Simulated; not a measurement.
# TaTe2, PBE: a self-consistent calculation at fixed positions

Program: an electronic-structure code (development build), plane waves with its own PAW datasets. The cell is a known structure type with other elements put in, at an estimated volume. It was generated, and needn't be a real material.

## Input

Lengths are in Å, energies in eV and positions fractional. Keys for the starting density, mixing and convergence are left out.

```yaml
crystal:
  lattice:
    - [-3.637779, 0.0, 0.0]
    - [1.818889, 0.0, 12.941708]
    - [1.818889, 3.17415, 0.0]
  atoms:
    - { symbol: Ta, position: [0.0, 0.0, 0.0] }
    - { symbol: Te, position: [0.26563, 0.86326, 0.668] }
    - { symbol: Te, position: [0.40237, 0.13674, 0.668] }
kpoints:
  mp_grid: { grid: [6, 2, 6], shift: [0.0, 0.0, 0.0] }
magnetization:
  spin_polarized: false
scf:
  occupations: { method: fermi_dirac, width: 0.051 }
  lower_state_search: "off"
hamiltonian:
  pseudopotentials: { kind: paw }
  xc: pbe
basis:
  ecutwfc: 420
```

## Result

- Free energy: -23893.0322 eV per cell, -7964.3441 eV per atom (its zero depends on the PAW datasets)
- Energy extrapolated to zero smearing: -23893.0167 eV per cell
- Valence electrons: 45
- k-points at the start of the run: 26
- Spin: not polarised

Electrons near each atom are the smooth valence density's integral over a sphere (radii in Å: Ta 1.40, Te 1.40). The spheres may overlap, only waves up to 11 Å⁻¹ are summed, and the values aren't ionic charges.

| Atom | Electrons |
|---|---|
| Ta 1 | 11.22 |
| Te 2 | 14.27 |
| Te 3 | 14.27 |

Long-wave Fourier components of the smooth valence density, as the integral over the cell of the density times exp(-iG·r), in electrons:

| h k l | d, Å | Re | Im |
|---|---|---|---|
| 0 1 0 | 12.942 | 32.6 | 0.00 |
| 0 2 0 | 6.471 | 6.88 | 0.00 |
| 0 3 0 | 4.314 | -11.3 | 0.00 |
| 0 4 0 | 3.235 | -12.1 | 0.00 |
| 0 0 1 | 3.174 | -2.74 | 17.2 |
| 1 0 0 | 3.133 | -2.06 | -15.4 |
| 1 -1 0 | 3.133 | -2.06 | -15.4 |
| 1 0 -1 | 3.133 | -2.06 | 15.4 |
| 1 -1 -1 | 3.133 | -2.06 | 15.4 |
| 0 1 1 | 3.083 | 0.55 | 11.0 |
| 0 1 -1 | 3.083 | 0.55 | -11.0 |
| 1 1 -1 | 2.964 | 3.83 | 4.47 |
| 1 1 0 | 2.964 | 3.83 | -4.47 |
| 1 -2 0 | 2.964 | 3.83 | -4.47 |

This state isn't known to be the ground state.
